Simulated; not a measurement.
# ZnO4, PBE: a self-consistent calculation at fixed positions

Program: an electronic-structure code (development build), plane waves with its own PAW datasets. The system is an isolated atom, molecule or cluster in a periodic box.

## Input

Lengths are in Å, energies in eV and positions fractional. Keys for the starting density, mixing and convergence are left out.

```yaml
crystal:
  lattice:
    - [9.650246, 0.0, 0.0]
    - [0.0, 9.650246, 0.0]
    - [0.0, 0.0, 9.650246]
  atoms:
    - { symbol: Zn, position: [0.5, 0.5, 0.5] }
    - { symbol: O, position: [0.603306477, 0.603306477, 0.603306477] }
    - { symbol: O, position: [0.603306477, 0.396693523, 0.396693523] }
    - { symbol: O, position: [0.396693523, 0.603306477, 0.396693523] }
    - { symbol: O, position: [0.396693523, 0.396693523, 0.603306477] }
kpoints:
  mp_grid: { grid: [1, 1, 1], shift: [0.0, 0.0, 0.0] }
magnetization:
  spin_polarized: false
scf:
  occupations: { method: gaussian, width: 0.0234 }
  lower_state_search: "off"
hamiltonian:
  pseudopotentials: { kind: paw }
  xc: pbe
basis:
  ecutwfc: 420
```

## Result

- Free energy: -5569.8487 eV per cell, -1113.9697 eV per atom (its zero depends on the PAW datasets)
- Energy extrapolated to zero smearing: -5569.8487 eV per cell
- Valence electrons: 36
- k-points at the start of the run: 1
- Spin: not polarised

Electrons near each atom are the smooth valence density's integral over a sphere (radii in Å: Zn 1.40, O 0.95). The spheres may overlap, only waves up to 11 Å⁻¹ are summed, and the values aren't ionic charges.

| Atom | Electrons |
|---|---|
| Zn 1 | 13.52 |
| O 2 | 5.33 |
| O 3 | 5.33 |
| O 4 | 5.33 |
| O 5 | 5.33 |

Long-wave Fourier components of the smooth valence density, as its integral over the cell times exp(-iG·r), in electrons:

| h k l | d, Å | Re | Im |
|---|---|---|---|
| 0 0 1 | 9.650 | -29.9 | 0.00 |
| 0 1 0 | 9.650 | -29.9 | 0.00 |
| 1 0 0 | 9.650 | -29.9 | 0.00 |
| 0 1 1 | 6.824 | 25.1 | 0.00 |
| 0 1 -1 | 6.824 | 25.1 | 0.00 |
| 1 0 1 | 6.824 | 25.1 | 0.00 |
| 1 0 -1 | 6.824 | 25.1 | 0.00 |
| 1 1 0 | 6.824 | 25.1 | 0.00 |
| 1 -1 0 | 6.824 | 25.1 | 0.00 |
| 1 1 1 | 5.572 | -21.3 | -4.83 |
| 1 1 -1 | 5.572 | -21.3 | 4.83 |
| 1 -1 1 | 5.572 | -21.3 | 4.83 |
| 1 -1 -1 | 5.572 | -21.3 | -4.83 |
| 0 0 2 | 4.825 | 15.6 | 0.00 |

This state isn't known to be the ground state.
